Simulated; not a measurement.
# Rh6Pa2, PBE: a self-consistent calculation at fixed positions

Program: an electronic-structure code (development build), plane waves with its own PAW datasets. The cell is strained, with displaced atoms. It was generated, and needn't be a real material.

## Input

Lengths are in Å, energies in eV and positions fractional. Keys for the starting density, mixing and convergence are left out.

```yaml
crystal:
  lattice:
    - [4.101255, 0.014361, -4.086645]
    - [0.002485, 4.077943, -0.011875]
    - [4.066569, -0.00939, 4.051958]
  atoms:
    - { symbol: Rh, position: [0.246724, 0.49114, 0.775226] }
    - { symbol: Rh, position: [0.745837, 0.50212, 0.250138] }
    - { symbol: Rh, position: [0.009766, 0.01015, 0.517764] }
    - { symbol: Rh, position: [0.485536, 0.989419, 0.019036] }
    - { symbol: Rh, position: [0.2371, 0.493596, 0.260438] }
    - { symbol: Rh, position: [0.750444, 0.52088, 0.738] }
    - { symbol: Pa, position: [0.029801, 0.000158, 0.009299] }
    - { symbol: Pa, position: [0.498491, 0.00828, 0.49411] }
kpoints:
  mp_grid: { grid: [3, 5, 3], shift: [0.0, 0.5, 0.5] }
magnetization:
  spin_polarized: false
scf:
  occupations: { method: fermi_dirac }
  lower_state_search: "off"
hamiltonian:
  pseudopotentials: { kind: paw }
  xc: pbe
basis:
  ecutwfc: 420
```

## Result

- Free energy: -65719.6443 eV per cell, -8214.9555 eV per atom (its zero depends on the PAW datasets)
- Energy extrapolated to zero smearing: -65719.5146 eV per cell
- Valence electrons: 128
- k-points at the start of the run: 23
- Spin: not polarised

Electrons near each atom are the smooth valence density's integral over a sphere (radii in Å: Rh 1.40, Pa 1.40). The spheres may overlap, only waves up to 11 Å⁻¹ are summed, and the values aren't ionic charges.

| Atom | Electrons |
|---|---|
| Rh 1 | 16.42 |
| Rh 2 | 16.32 |
| Rh 3 | 16.37 |
| Rh 4 | 16.42 |
| Rh 5 | 16.45 |
| Rh 6 | 16.28 |
| Pa 7 | 9.99 |
| Pa 8 | 9.91 |

Long-wave Fourier components of the smooth valence density, as its integral over the cell times exp(-iG·r), in electrons:

| h k l | d, Å | Re | Im |
|---|---|---|---|
| 1 0 0 | 5.790 | 1.04 | -4.11 |
| 0 0 1 | 5.741 | 0.22 | -1.23 |
| 1 0 1 | 4.084 | -11.8 | -1.45 |
| 0 1 0 | 4.078 | -11.6 | 0.28 |
| 1 0 -1 | 4.069 | -11.4 | -6.39 |
| 1 1 0 | 3.342 | -3.75 | -4.16 |
| 0 1 -1 | 3.330 | 0.84 | 1.98 |
| 1 -1 0 | 3.326 | 1.83 | -1.60 |
| 0 1 1 | 3.319 | -1.23 | 1.21 |
| 2 0 0 | 2.895 | -12.4 | -3.58 |
| 1 1 -1 | 2.889 | -11.6 | -0.86 |
| 1 1 1 | 2.887 | -11.9 | 1.65 |
| 1 -1 1 | 2.884 | -12.1 | 4.94 |
| 1 -1 -1 | 2.872 | -11.9 | -3.11 |

This state isn't known to be the ground state.
